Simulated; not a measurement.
# K4Cl3Br, Hartree-Fock: a self-consistent calculation at fixed positions

Program: an electronic-structure code (development build), plane waves with its own PAW datasets. The cell is a known structure type with other elements put in, then strained and with its atoms displaced. It was generated, and needn't be a real material.

## Input

Lengths are in Å, energies in eV and positions fractional. Keys for the starting density, mixing and convergence are left out.

```yaml
crystal:
  lattice:
    - [6.642581, -0.011292, -0.024409]
    - [-0.011292, 6.691629, 0.006096]
    - [-0.024409, 0.006096, 6.715185]
  atoms:
    - { symbol: K, position: [0.035636, 0.947466, 0.002008] }
    - { symbol: K, position: [0.488301, 0.510824, 0.000136] }
    - { symbol: K, position: [0.480852, 0.011887, 0.506226] }
    - { symbol: K, position: [0.988064, 0.509015, 0.476505] }
    - { symbol: Cl, position: [0.994316, 0.50032, 0.006826] }
    - { symbol: Cl, position: [0.009001, 0.002845, 0.474701] }
    - { symbol: Cl, position: [0.496676, 0.012973, 0.984128] }
    - { symbol: Br, position: [0.51281, 0.484465, 0.503542] }
kpoints:
  mp_grid: { grid: [2, 2, 2], shift: [0, 0, 0] }
magnetization:
  spin_polarized: false
scf:
  occupations: { method: fermi_dirac, width: 0.0507 }
hamiltonian:
  pseudopotentials: { kind: paw }
  xc: hf
basis:
  ecutwfc: 420
```

## Result

The hybrid ran on the mesh above. Its free energy and density were then corrected to a 3×3×3 mesh, by adding the change that a PBE run showed between the two meshes.

- Free energy: -12043.3227 eV per cell, -1505.4153 eV per atom (its zero depends on the PAW datasets)
- Valence electrons: 64
- k-points at the start of the run: 8
- Spin: not polarised

Electrons near each atom are the smooth valence density's integral over a sphere (radii in Å: K 1.40, Cl 1.28, Br 1.40). The spheres may overlap, only waves up to 11 Å⁻¹ are summed, and the values aren't ionic charges.

| Atom | Electrons |
|---|---|
| K 1 | 7.80 |
| K 2 | 7.79 |
| K 3 | 7.80 |
| K 4 | 7.80 |
| Cl 5 | 6.25 |
| Cl 6 | 6.24 |
| Cl 7 | 6.24 |
| Br 8 | 6.16 |

Long-wave Fourier components of the smooth valence density, as its integral over the cell times exp(-iG·r), in electrons:

| h k l | d, Å | Re | Im |
|---|---|---|---|
| 0 0 1 | 6.715 | 0.39 | -1.44 |
| 0 1 0 | 6.692 | -0.13 | 1.60 |
| 1 0 0 | 6.642 | 0.14 | -2.35 |
| 0 1 1 | 4.744 | -0.69 | 3.91 |
| 1 0 -1 | 4.740 | -0.50 | 1.43 |
| 0 1 -1 | 4.736 | -0.98 | 1.96 |
| 1 -1 0 | 4.722 | -1.37 | -6.70 |
| 1 1 0 | 4.706 | -0.47 | 0.14 |
| 1 0 1 | 4.705 | -0.41 | -4.82 |
| 1 -1 -1 | 3.874 | 4.71 | 0.25 |
| 1 1 -1 | 3.861 | 5.74 | 1.84 |
| 1 -1 1 | 3.851 | 4.57 | -0.46 |
| 1 1 1 | 3.847 | 5.59 | 1.11 |
| 0 0 2 | 3.357 | 37.6 | 2.64 |

This state isn't known to be the ground state.
